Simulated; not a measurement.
# KClO4, PBE: a self-consistent calculation at fixed positions

Program: an electronic-structure code (development build), plane waves with its own PAW datasets. The cell is a slab in vacuum. It was generated, and needn't be a real material.

## Input

Lengths are in Å, energies in eV and positions fractional. Keys for the starting density, mixing and convergence are left out.

```yaml
crystal:
  lattice:
    - [5.459381, 0.0, 0.0]
    - [-2.708124, 4.508406, 0.0]
    - [0.0, 0.0, 16.654785]
  atoms:
    - { symbol: K, position: [0.717377, 0.186308, 0.1839] }
    - { symbol: Cl, position: [0.074696, 0.933639, 0.049085] }
    - { symbol: O, position: [0.20711, 0.250159, 0.072389] }
    - { symbol: O, position: [0.227817, 0.717829, 0.087933] }
    - { symbol: O, position: [0.704315, 0.719128, 0.092812] }
    - { symbol: O, position: [0.395588, 0.526344, 0.215319] }
kpoints:
  mp_grid: { grid: [4, 4, 1], shift: [0.0, 0.0, 0.0] }
magnetization:
  spin_polarized: false
scf:
  occupations: { method: fermi_dirac, width: 0.0347 }
  lower_state_search: "off"
hamiltonian:
  pseudopotentials: { kind: paw }
  xc: pbe
basis:
  ecutwfc: 420
```

## Result

- Free energy: -4874.2630 eV per cell, -812.3772 eV per atom (its zero depends on the PAW datasets)
- Energy extrapolated to zero smearing: -4874.2411 eV per cell
- Valence electrons: 40
- k-points at the start of the run: 10
- Spin: not polarised

Electrons near each atom are the smooth valence density's integral over a sphere (radii in Å: K 1.40, Cl 1.28, O 0.95). The spheres may overlap, only waves up to 11 Å⁻¹ are summed, and the values aren't ionic charges.

| Atom | Electrons |
|---|---|
| K 1 | 7.79 |
| Cl 2 | 7.18 |
| O 3 | 5.75 |
| O 4 | 5.36 |
| O 5 | 5.34 |
| O 6 | 5.19 |

Long-wave Fourier components of the smooth valence density, as its integral over the cell times exp(-iG·r), in electrons:

| h k l | d, Å | Re | Im |
|---|---|---|---|
| 0 0 1 | 16.655 | 26.7 | -24.9 |
| 0 0 2 | 8.327 | 2.77 | -27.2 |
| 0 0 3 | 5.552 | -7.37 | -13.9 |
| 1 0 0 | 4.680 | -0.71 | -4.14 |
| 1 -1 0 | 4.660 | 5.19 | 3.75 |
| 0 1 0 | 4.508 | -0.46 | 1.91 |
| 1 0 1 | 4.505 | 3.12 | -0.93 |
| 1 0 -1 | 4.505 | 3.23 | -8.73 |
| 1 -1 1 | 4.488 | 10.3 | -1.03 |
| 1 -1 -1 | 4.488 | 0.48 | 0.68 |
| 0 1 1 | 4.352 | 1.38 | 6.13 |
| 0 1 -1 | 4.352 | 2.96 | 1.00 |
| 0 0 4 | 4.164 | -3.57 | -6.67 |
| 1 0 2 | 4.080 | 6.61 | -6.24 |

This state isn't known to be the ground state.
